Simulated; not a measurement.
# S8Cu2Nb2Nd4, r2SCAN: a self-consistent calculation at fixed positions

Program: an electronic-structure code (development build), plane waves with its own PAW datasets. The cell is a known structure type with other elements put in, at an estimated volume. It was generated, and needn't be a real material.

## Input

Lengths are in Å, energies in eV and positions fractional. Keys for the starting density, mixing and convergence are left out.

```yaml
crystal:
  lattice:
    - [3.875736, 0.0, 0.0]
    - [1.937868, -6.563927, 0.0]
    - [0.0, 0.0, -13.301979]
  atoms:
    - { symbol: S, position: [0.43118, 0.13764, 0.75] }
    - { symbol: S, position: [0.56882, 0.86236, 0.25] }
    - { symbol: S, position: [0.0, 0.0, 0.0] }
    - { symbol: S, position: [0.0, 0.0, 0.5] }
    - { symbol: S, position: [0.26365, 0.4727, 0.38627] }
    - { symbol: S, position: [0.73635, 0.5273, 0.88627] }
    - { symbol: S, position: [0.73635, 0.5273, 0.61373] }
    - { symbol: S, position: [0.26365, 0.4727, 0.11373] }
    - { symbol: Cu, position: [0.83757, 0.32486, 0.75] }
    - { symbol: Cu, position: [0.16243, 0.67514, 0.25] }
    - { symbol: Nb, position: [0.10787, 0.78426, 0.75] }
    - { symbol: Nb, position: [0.89213, 0.21574, 0.25] }
    - { symbol: Nd, position: [0.36572, 0.26856, 0.93756] }
    - { symbol: Nd, position: [0.63428, 0.73144, 0.43756] }
    - { symbol: Nd, position: [0.63428, 0.73144, 0.06244] }
    - { symbol: Nd, position: [0.36572, 0.26856, 0.56244] }
kpoints:
  mp_grid: { grid: [5, 3, 2], shift: [0.0, 0.5, 0.0] }
magnetization:
  spin_polarized: false
scf:
  occupations: { method: fermi_dirac }
  lower_state_search: standard
hamiltonian:
  pseudopotentials: { kind: paw }
  xc: r2scan
basis:
  ecutwfc: 500
```

## Result

- Free energy: -59022.5878 eV per cell, -3688.9117 eV per atom (its zero depends on the PAW datasets)
- Energy extrapolated to zero smearing: -59021.8456 eV per cell
- Valence electrons: 168
- k-points at the start of the run: 16
- Spin: not polarised

Electrons near each atom are the smooth valence density's integral over a sphere (radii in Å: S 1.32, Cu 1.40, Nb 1.40, Nd 1.40). The spheres may overlap, only waves up to 11 Å⁻¹ are summed, and the values aren't ionic charges.

| Atom | Electrons |
|---|---|
| S 1 | 5.57 |
| S 2 | 5.57 |
| S 3 | 5.46 |
| S 4 | 5.46 |
| S 5 | 5.55 |
| S 6 | 5.55 |
| S 7 | 5.55 |
| S 8 | 5.55 |
| Cu 9 | 18.98 |
| Cu 10 | 18.98 |
| Nb 11 | 10.83 |
| Nb 12 | 10.83 |
| Nd 13 | 11.72 |
| Nd 14 | 11.72 |
| Nd 15 | 11.72 |
| Nd 16 | 11.72 |

Long-wave Fourier components of the smooth valence density, as its integral over the cell times exp(-iG·r), in electrons:

| h k l | d, Å | Re | Im |
|---|---|---|---|
| 0 0 2 | 6.651 | -21.8 | 0.00 |
| 0 1 0 | 6.564 | -20.1 | 0.00 |
| 0 1 1 | 5.886 | 32.7 | 0.00 |
| 0 1 -1 | 5.886 | -32.7 | 0.00 |
| 0 1 2 | 4.672 | 8.62 | 0.00 |
| 0 1 -2 | 4.672 | 8.62 | 0.00 |
| 1 0 0 | 3.717 | 6.90 | 0.00 |
| 1 1 0 | 3.717 | 6.90 | 0.00 |
| 0 1 3 | 3.674 | 10.4 | 0.00 |
| 0 1 -3 | 3.674 | -10.4 | 0.00 |
| 1 0 1 | 3.580 | -13.6 | 0.00 |
| 1 0 -1 | 3.580 | 13.6 | 0.00 |
| 1 1 1 | 3.580 | 13.6 | 0.00 |
| 1 1 -1 | 3.580 | -13.6 | 0.00 |

This state isn't known to be the ground state.
